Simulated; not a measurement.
# HoPt2Cl6, PBEsol +U: a self-consistent calculation at fixed positions

Program: an electronic-structure code (development build), plane waves with its own PAW datasets. The cell is a known structure type with other elements put in, at an estimated volume. It was generated, and needn't be a real material.

## Input

Lengths are in Å, energies in eV and positions fractional. Keys for the starting density, mixing and convergence are left out.

```yaml
crystal:
  lattice:
    - [0.0, 4.81772552, 4.81772552]
    - [4.81772552, 0.0, 4.81772552]
    - [4.81772552, 4.81772552, 0.0]
  atoms:
    - { symbol: Ho, position: [0.0, 0.0, 0.0], spin: 4.0 }
    - { symbol: Pt, position: [0.25, 0.25, 0.25] }
    - { symbol: Pt, position: [0.75, 0.75, 0.75] }
    - { symbol: Cl, position: [0.765, 0.235, 0.235] }
    - { symbol: Cl, position: [0.235, 0.765, 0.235] }
    - { symbol: Cl, position: [0.235, 0.765, 0.765] }
    - { symbol: Cl, position: [0.765, 0.235, 0.765] }
    - { symbol: Cl, position: [0.235, 0.235, 0.765] }
    - { symbol: Cl, position: [0.765, 0.765, 0.235] }
kpoints:
  mp_grid: { grid: [3, 3, 3], shift: [0.0, 0.0, 0.0] }
magnetization:
  spin_polarized: true
scf:
  occupations: { method: fermi_dirac, width: 0.034 }
hamiltonian:
  pseudopotentials: { kind: paw }
  xc: pbesol
  hubbard:
    projectors: all-electron-ortho-atomic
    sites: [{ species: Ho, l: f, u_eff: 4.3 }]
basis:
  ecutwfc: 420
```

## Result

- Free energy: -42335.2828 eV per cell, -4703.9203 eV per atom (its zero depends on the PAW datasets)
- Energy extrapolated to zero smearing: -42335.2388 eV per cell
- Valence electrons: 99
- k-points at the start of the run: 4
- Spin: collinear
- Total spin moment of the cell: about 7.1 μB

Electrons near each atom are the smooth valence density's integral over a sphere (radii in Å: Ho 1.40, Pt 1.40, Cl 1.28). The spheres may overlap, only waves up to 11 Å⁻¹ are summed, and the values aren't ionic charges. The spin moments are the program's own, from other spheres that don't overlap.

| Atom | Electrons | Spin moment, μB |
|---|---|---|
| Ho 1 | 20.00 | 3.92 |
| Pt 2 | 16.25 | 1.04 |
| Pt 3 | 16.25 | 1.04 |
| Cl 4 | 6.25 | 0.13 |
| Cl 5 | 6.25 | 0.13 |
| Cl 6 | 6.25 | 0.13 |
| Cl 7 | 6.25 | 0.13 |
| Cl 8 | 6.25 | 0.13 |
| Cl 9 | 6.25 | 0.13 |

Eigenvalues of the Hubbard occupation matrices (spin up; spin down):

- Ho 1 4f: 1.00 1.00 1.00 1.00 1.00 1.00 1.00; 0.00 0.06 0.06 0.06 0.97 0.97 0.97

Long-wave Fourier components of the smooth valence density, as its integral over the cell times exp(-iG·r), in electrons:

| h k l | d, Å | Re | Im |
|---|---|---|---|
| 0 0 1 | 5.563 | 21.1 | 0.00 |
| 0 1 0 | 5.563 | 21.1 | 0.00 |
| 1 0 0 | 5.563 | 21.1 | 0.00 |
| 1 1 1 | 5.563 | 21.1 | 0.00 |
| 0 1 1 | 4.818 | -0.72 | 0.00 |
| 1 0 1 | 4.818 | -0.72 | 0.00 |
| 1 1 0 | 4.818 | -0.72 | 0.00 |
| 0 1 -1 | 3.407 | 30.7 | 0.00 |
| 1 0 -1 | 3.407 | 30.7 | 0.00 |
| 1 1 2 | 3.407 | 30.7 | 0.00 |
| 1 2 1 | 3.407 | 30.7 | 0.00 |
| 1 -1 0 | 3.407 | 30.7 | 0.00 |
| 2 1 1 | 3.407 | 30.7 | 0.00 |
| 0 1 2 | 2.905 | 12.6 | 0.00 |

This state isn't known to be the ground state. An open f shell has many self-consistent states, and a run often ends in a higher one.
